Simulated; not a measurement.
# Se2Ge2Er2, PBE: a self-consistent calculation at fixed positions

Program: an electronic-structure code (development build), plane waves with its own PAW datasets. The cell is a known structure type with other elements put in, then strained and with its atoms displaced. It was generated, and needn't be a real material.

## Input

Lengths are in Å, energies in eV and positions fractional. Keys for the starting density, mixing and convergence are left out.

```yaml
crystal:
  lattice:
    - [3.837477, -0.006789, 0.004018]
    - [-0.006789, 3.771881, -0.015505]
    - [0.008929, -0.034456, 8.496807]
  atoms:
    - { symbol: Se, position: [0.006368, 0.512198, 0.621264] }
    - { symbol: Se, position: [0.522533, 0.999141, 0.38464] }
    - { symbol: Ge, position: [0.997047, 0.008872, 0.000399] }
    - { symbol: Ge, position: [0.493994, 0.501711, 0.996674] }
    - { symbol: Er, position: [0.999214, 0.516527, 0.272602] }
    - { symbol: Er, position: [0.498439, 0.992168, 0.734779] }
kpoints:
  mp_grid: { grid: [5, 5, 2], shift: [0.0, 0.0, 0.5] }
magnetization:
  spin_polarized: false
scf:
  occupations: { method: fermi_dirac }
  lower_state_search: "off"
hamiltonian:
  pseudopotentials: { kind: paw }
  xc: pbe
basis:
  ecutwfc: 420
```

## Result

- Free energy: -43706.0151 eV per cell, -7284.3358 eV per atom (its zero depends on the PAW datasets)
- Energy extrapolated to zero smearing: -43705.5073 eV per cell
- Valence electrons: 104
- k-points at the start of the run: 25
- Spin: not polarised

Electrons near each atom are the smooth valence density's integral over a sphere (radii in Å: Se 1.40, Ge 1.40, Er 1.40). The spheres may overlap, only waves up to 11 Å⁻¹ are summed, and the values aren't ionic charges.

| Atom | Electrons |
|---|---|
| Se 1 | 15.12 |
| Se 2 | 15.12 |
| Ge 3 | 13.02 |
| Ge 4 | 13.03 |
| Er 5 | 20.11 |
| Er 6 | 20.11 |

Long-wave Fourier components of the smooth valence density, as its integral over the cell times exp(-iG·r), in electrons:

| h k l | d, Å | Re | Im |
|---|---|---|---|
| 0 0 1 | 8.497 | -0.75 | 0.77 |
| 0 0 2 | 4.248 | -8.96 | 1.92 |
| 1 0 0 | 3.837 | 0.11 | 0.98 |
| 0 1 0 | 3.772 | 0.10 | 3.07 |
| 1 0 1 | 3.500 | 1.19 | -16.8 |
| 1 0 -1 | 3.495 | -2.21 | 14.6 |
| 0 1 -1 | 3.458 | 0.13 | -16.4 |
| 0 1 1 | 3.437 | 0.64 | 13.4 |
| 1 0 2 | 2.851 | -2.40 | -14.8 |
| 1 0 -2 | 2.845 | 1.50 | 14.8 |
| 0 0 3 | 2.832 | 41.1 | -0.88 |
| 0 1 -2 | 2.832 | -0.05 | -16.4 |
| 0 1 2 | 2.809 | 0.87 | 11.4 |
| 1 -1 0 | 2.695 | -28.9 | 1.29 |

This state isn't known to be the ground state.
